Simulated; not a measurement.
# Nd2Ge2Ti2, a composed functional: a self-consistent calculation at fixed positions

Program: an electronic-structure code (development build), plane waves with its own PAW datasets. The cell is a known structure type with other elements put in, at an estimated volume. It was generated, and needn't be a real material.

## Input

Lengths are in Å, energies in eV and positions fractional. Keys for the starting density, mixing and convergence are left out.

```yaml
crystal:
  lattice:
    - [4.11181701, 0.0, 0.0]
    - [0.0, 4.11181701, 0.0]
    - [0.0, 0.0, 7.74837456]
  atoms:
    - { symbol: Nd, position: [0.25, 0.25, 0.658] }
    - { symbol: Nd, position: [0.75, 0.75, 0.342] }
    - { symbol: Ge, position: [0.25, 0.25, 0.257] }
    - { symbol: Ge, position: [0.75, 0.75, 0.743] }
    - { symbol: Ti, position: [0.75, 0.25, 0.0] }
    - { symbol: Ti, position: [0.25, 0.75, 0.0] }
kpoints:
  mp_grid: { grid: [5, 5, 3], shift: [0.5, 0.5, 0.5] }
magnetization:
  spin_polarized: false
scf:
  occupations: { method: fermi_dirac }
  lower_state_search: "off"
hamiltonian:
  pseudopotentials: { kind: paw }
  xc: { exchange: { slater: 0.25, rpw86: 0.75 }, correlation: pbesol }
basis:
  ecutwfc: 420
```

## Result

- Free energy: -28240.6600 eV per cell, -4706.7767 eV per atom (its zero depends on the PAW datasets)
- Energy extrapolated to zero smearing: -28240.0483 eV per cell
- Valence electrons: 80
- k-points at the start of the run: 12
- Spin: not polarised

Electrons near each atom are the smooth valence density's integral over a sphere (radii in Å: Nd 1.40, Ge 1.40, Ti 1.40). The spheres may overlap, only waves up to 11 Å⁻¹ are summed, and the values aren't ionic charges.

| Atom | Electrons |
|---|---|
| Nd 1 | 11.58 |
| Nd 2 | 11.58 |
| Ge 3 | 13.15 |
| Ge 4 | 13.15 |
| Ti 5 | 10.80 |
| Ti 6 | 10.80 |

Long-wave Fourier components of the smooth valence density, as its integral over the cell times exp(-iG·r), in electrons:

| h k l | d, Å | Re | Im |
|---|---|---|---|
| 0 0 1 | 7.748 | 7.48 | 0.00 |
| 0 0 2 | 3.874 | -11.7 | 0.00 |
| 0 1 1 | 3.632 | -7.93 | 0.00 |
| 0 1 -1 | 3.632 | 7.93 | 0.00 |
| 1 0 1 | 3.632 | -7.93 | 0.00 |
| 1 0 -1 | 3.632 | 7.93 | 0.00 |
| 1 1 0 | 2.908 | -17.5 | 0.00 |
| 1 -1 0 | 2.908 | 17.5 | 0.00 |
| 0 1 2 | 2.820 | -9.22 | 0.00 |
| 0 1 -2 | 2.820 | 9.22 | 0.00 |
| 1 0 2 | 2.820 | -9.22 | 0.00 |
| 1 0 -2 | 2.820 | 9.22 | 0.00 |
| 1 1 1 | 2.722 | 20.4 | 0.00 |
| 1 1 -1 | 2.722 | 20.4 | 0.00 |

This state isn't known to be the ground state.
